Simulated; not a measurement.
# Ru2O6Bi2, r2SCAN: a self-consistent calculation at fixed positions

Program: an electronic-structure code (development build), plane waves with its own PAW datasets. The cell is a known structure type with other elements put in, at an estimated volume. It was generated, and needn't be a real material.

## Input

Lengths are in Å, energies in eV and positions fractional. Keys for the starting density, mixing and convergence are left out.

```yaml
crystal:
  lattice:
    - [0.0, 4.07245656, 4.07245656]
    - [4.07245656, 0.0, 4.07245656]
    - [4.07245656, 4.07245656, 0.0]
  symmetry: { detect: false, time_reversal: true }
  atoms:
    - { symbol: Ru, position: [0.0, 0.0, 0.0], spin: 5.0 }
    - { symbol: Ru, position: [0.5, 0.5, 0.5], spin: 5.0 }
    - { symbol: O, position: [0.75, 0.25, 0.25] }
    - { symbol: O, position: [0.25, 0.75, 0.75] }
    - { symbol: O, position: [0.25, 0.75, 0.25] }
    - { symbol: O, position: [0.75, 0.25, 0.75] }
    - { symbol: O, position: [0.25, 0.25, 0.75] }
    - { symbol: O, position: [0.75, 0.75, 0.25] }
    - { symbol: Bi, position: [0.25, 0.25, 0.25] }
    - { symbol: Bi, position: [0.75, 0.75, 0.75] }
kpoints:
  mp_grid: { grid: [4, 4, 4], shift: [0.0, 0.0, 0.0] }
magnetization:
  spin_polarized: true
scf:
  occupations: { method: gaussian, width: 0.0324 }
hamiltonian:
  pseudopotentials: { kind: paw }
  xc: r2scan
basis:
  ecutwfc: 500
```

## Result

- Free energy: -40006.8046 eV per cell, -4000.6805 eV per atom (its zero depends on the PAW datasets)
- Energy extrapolated to zero smearing: -40006.8025 eV per cell
- Valence electrons: 98
- k-points at the start of the run: 36
- Spin: collinear
- Total spin moment of the cell: about 3.2 μB

Electrons near each atom are the smooth valence density's integral over a sphere (radii in Å: Ru 1.40, O 0.95, Bi 1.40). The spheres may overlap, only waves up to 11 Å⁻¹ are summed, and the values aren't ionic charges. The spin moments are the program's own, from other spheres that don't overlap.

| Atom | Electrons | Spin moment, μB |
|---|---|---|
| Ru 1 | 15.41 | 0.90 |
| Ru 2 | 15.41 | 0.90 |
| O 3 | 5.64 | 0.09 |
| O 4 | 5.64 | 0.09 |
| O 5 | 5.64 | 0.09 |
| O 6 | 5.64 | 0.09 |
| O 7 | 5.64 | 0.09 |
| O 8 | 5.64 | 0.09 |
| Bi 9 | 12.34 | 0.08 |
| Bi 10 | 12.34 | 0.08 |

Long-wave Fourier components of the smooth valence density, as its integral over the cell times exp(-iG·r), in electrons:

| h k l | d, Å | Re | Im |
|---|---|---|---|
| 0 1 1 | 4.072 | 13.8 | 0.00 |
| 1 0 1 | 4.072 | 13.8 | 0.00 |
| 1 1 0 | 4.072 | 13.8 | 0.00 |
| 0 1 -1 | 2.880 | 24.5 | 0.00 |
| 1 0 -1 | 2.880 | 24.5 | 0.00 |
| 1 1 2 | 2.880 | 24.5 | 0.00 |
| 1 2 1 | 2.880 | 24.5 | 0.00 |
| 1 -1 0 | 2.880 | 24.5 | 0.00 |
| 2 1 1 | 2.880 | 24.5 | 0.00 |
| 2 1 0 | 2.456 | 0.02 | 0.00 |
| 0 0 2 | 2.351 | -18.8 | 0.00 |
| 0 2 0 | 2.351 | -18.8 | 0.00 |
| 2 0 0 | 2.351 | -18.8 | 0.00 |
| 2 2 2 | 2.351 | -18.8 | 0.00 |

This state isn't known to be the ground state.
